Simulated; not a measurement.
# B4F8, a composed functional: a self-consistent calculation at fixed positions

Program: an electronic-structure code (development build), plane waves with its own PAW datasets. The cell is a crystal's, with a point defect. It was generated, and needn't be a real material.

## Input

Lengths are in Å, energies in eV and positions fractional. Keys for the starting density, mixing and convergence are left out.

```yaml
crystal:
  lattice:
    - [5.347796, -0.003995, -0.061527]
    - [-0.004755, 6.671688, 0.048722]
    - [-1.071068, 0.035915, 4.668824]
  atoms:
    - { symbol: B, position: [0.63073, 0.066168, 0.486579] }
    - { symbol: F, position: [0.868719, 0.5665, 0.971923] }
    - { symbol: B, position: [0.351473, 0.945999, 0.52368] }
    - { symbol: B, position: [0.12295, 0.429948, 0.998356] }
    - { symbol: F, position: [0.760841, 0.205186, 0.676553] }
    - { symbol: F, position: [0.776236, 0.709268, 0.819235] }
    - { symbol: F, position: [0.272242, 0.798542, 0.31523] }
    - { symbol: F, position: [0.233519, 0.306737, 0.183609] }
    - { symbol: F, position: [0.758205, 0.036561, 0.2852] }
    - { symbol: B, position: [0.731717, 0.534182, 0.215408] }
    - { symbol: F, position: [0.241602, 0.972937, 0.727515] }
    - { symbol: F, position: [0.258907, 0.455142, 0.792057] }
kpoints:
  mp_grid: { grid: [4, 3, 4], shift: [0.5, 0.0, 0.5] }
magnetization:
  spin_polarized: false
scf:
  occupations: { method: gaussian, width: 0.0514 }
  lower_state_search: "off"
hamiltonian:
  pseudopotentials: { kind: paw }
  xc: { exchange: rpw86, correlation: none }
basis:
  ecutwfc: 420
```

## Result

- Free energy: -7059.2609 eV per cell, -588.2717 eV per atom (its zero depends on the PAW datasets)
- Energy extrapolated to zero smearing: -7059.2609 eV per cell
- Valence electrons: 68
- k-points at the start of the run: 24
- Spin: not polarised

Electrons near each atom are the smooth valence density's integral over a sphere (radii in Å: B 1.15, F 0.96). The spheres may overlap, only waves up to 11 Å⁻¹ are summed, and the values aren't ionic charges.

| Atom | Electrons |
|---|---|
| B 1 | 4.85 |
| F 2 | 7.39 |
| B 3 | 5.06 |
| B 4 | 5.37 |
| F 5 | 6.80 |
| F 6 | 7.21 |
| F 7 | 6.77 |
| F 8 | 6.89 |
| F 9 | 6.82 |
| B 10 | 2.57 |
| F 11 | 6.86 |
| F 12 | 6.78 |

Long-wave Fourier components of the smooth valence density, as its integral over the cell times exp(-iG·r), in electrons:

| h k l | d, Å | Re | Im |
|---|---|---|---|
| 0 1 0 | 6.671 | 0.56 | -0.09 |
| 1 0 0 | 5.199 | 4.15 | -1.19 |
| 0 0 1 | 4.656 | 3.52 | 5.08 |
| 1 1 0 | 4.104 | -6.99 | 1.79 |
| 1 -1 0 | 4.097 | -5.51 | 1.19 |
| 1 0 -1 | 3.961 | 10.6 | -0.78 |
| 0 1 1 | 3.845 | -17.1 | -2.16 |
| 0 1 -1 | 3.792 | -15.4 | 6.04 |
| 1 -1 -1 | 3.423 | 2.58 | -5.05 |
| 1 1 -1 | 3.389 | -18.2 | 2.01 |
| 0 2 0 | 3.336 | 4.43 | -0.07 |
| 1 0 1 | 3.123 | 3.80 | 2.98 |
| 1 1 1 | 2.841 | -11.0 | -2.06 |
| 1 -1 1 | 2.816 | 16.0 | -1.52 |

This state isn't known to be the ground state.
